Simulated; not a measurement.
# Se4Al2Cu2, r2SCAN: a self-consistent calculation at fixed positions

Program: an electronic-structure code (development build), plane waves with its own PAW datasets. The cell is a crystal's, with a point defect. It was generated, and needn't be a real material. It carries a charge of -2 e.

## Input

Lengths are in Å, energies in eV and positions fractional. Keys for the starting density, mixing and convergence are left out.

```yaml
crystal:
  lattice:
    - [0.065313, 5.809657, 0.015149]
    - [5.389015, 0.065313, 0.130731]
    - [2.600064, 2.922757, -5.226453]
  atoms:
    - { symbol: Se, position: [0.371748, 0.393668, 0.733714] }
    - { symbol: Se, position: [0.62141, 0.107196, 0.244183] }
    - { symbol: Al, position: [0.896987, 0.88055, 0.755376] }
    - { symbol: Se, position: [0.13995, 0.619549, 0.255238] }
    - { symbol: Cu, position: [0.003447, 0.988219, 0.004963] }
    - { symbol: Cu, position: [0.732155, 0.248073, 0.498303] }
    - { symbol: Se, position: [0.473369, 0.519734, 0.01665] }
    - { symbol: Al, position: [0.245981, 0.757556, 0.484177] }
kpoints:
  mp_grid: { grid: [4, 4, 4], shift: [0.5, 0.0, 0.0] }
magnetization:
  spin_polarized: false
scf:
  occupations: { method: fermi_dirac }
  lower_state_search: "off"
hamiltonian:
  pseudopotentials: { kind: paw }
  xc: r2scan
total_charge: -2
basis:
  ecutwfc: 500
```

## Result

- Free energy: -36234.5500 eV per cell, -4529.3188 eV per atom (its zero depends on the PAW datasets)
- Energy extrapolated to zero smearing: -36234.4938 eV per cell
- Valence electrons: 110
- k-points at the start of the run: 32
- Spin: not polarised

Electrons near each atom are the smooth valence density's integral over a sphere (radii in Å: Se 1.40, Al 1.40, Cu 1.40). The spheres may overlap, only waves up to 11 Å⁻¹ are summed, and the values aren't ionic charges.

| Atom | Electrons |
|---|---|
| Se 1 | 15.42 |
| Se 2 | 15.43 |
| Al 3 | 2.44 |
| Se 4 | 15.71 |
| Cu 5 | 18.87 |
| Cu 6 | 18.75 |
| Se 7 | 15.62 |
| Al 8 | 2.72 |

Long-wave Fourier components of the smooth valence density, as the integral over the cell of the density times exp(-iG·r), in electrons:

| h k l | d, Å | Re | Im |
|---|---|---|---|
| 0 0 1 | 5.295 | 10.6 | -14.3 |
| 1 0 0 | 5.102 | -7.54 | 2.83 |
| 1 0 1 | 5.083 | 13.5 | -22.2 |
| 0 1 0 | 4.895 | -4.81 | -19.0 |
| 0 1 1 | 4.708 | 13.3 | 9.38 |
| 1 1 1 | 3.995 | 22.8 | -1.50 |
| 1 -1 0 | 3.904 | -0.41 | 4.71 |
| 1 1 0 | 3.250 | 42.6 | 38.3 |
| 1 -1 1 | 3.191 | 41.3 | 36.0 |
| 1 1 2 | 3.131 | 43.2 | -33.4 |
| 1 -1 -1 | 3.095 | 38.3 | -29.1 |
| 1 0 -1 | 3.023 | -0.94 | -9.43 |
| 0 1 -1 | 3.019 | -2.02 | 24.8 |
| 1 0 2 | 3.010 | 9.36 | 24.2 |

This state isn't known to be the ground state.
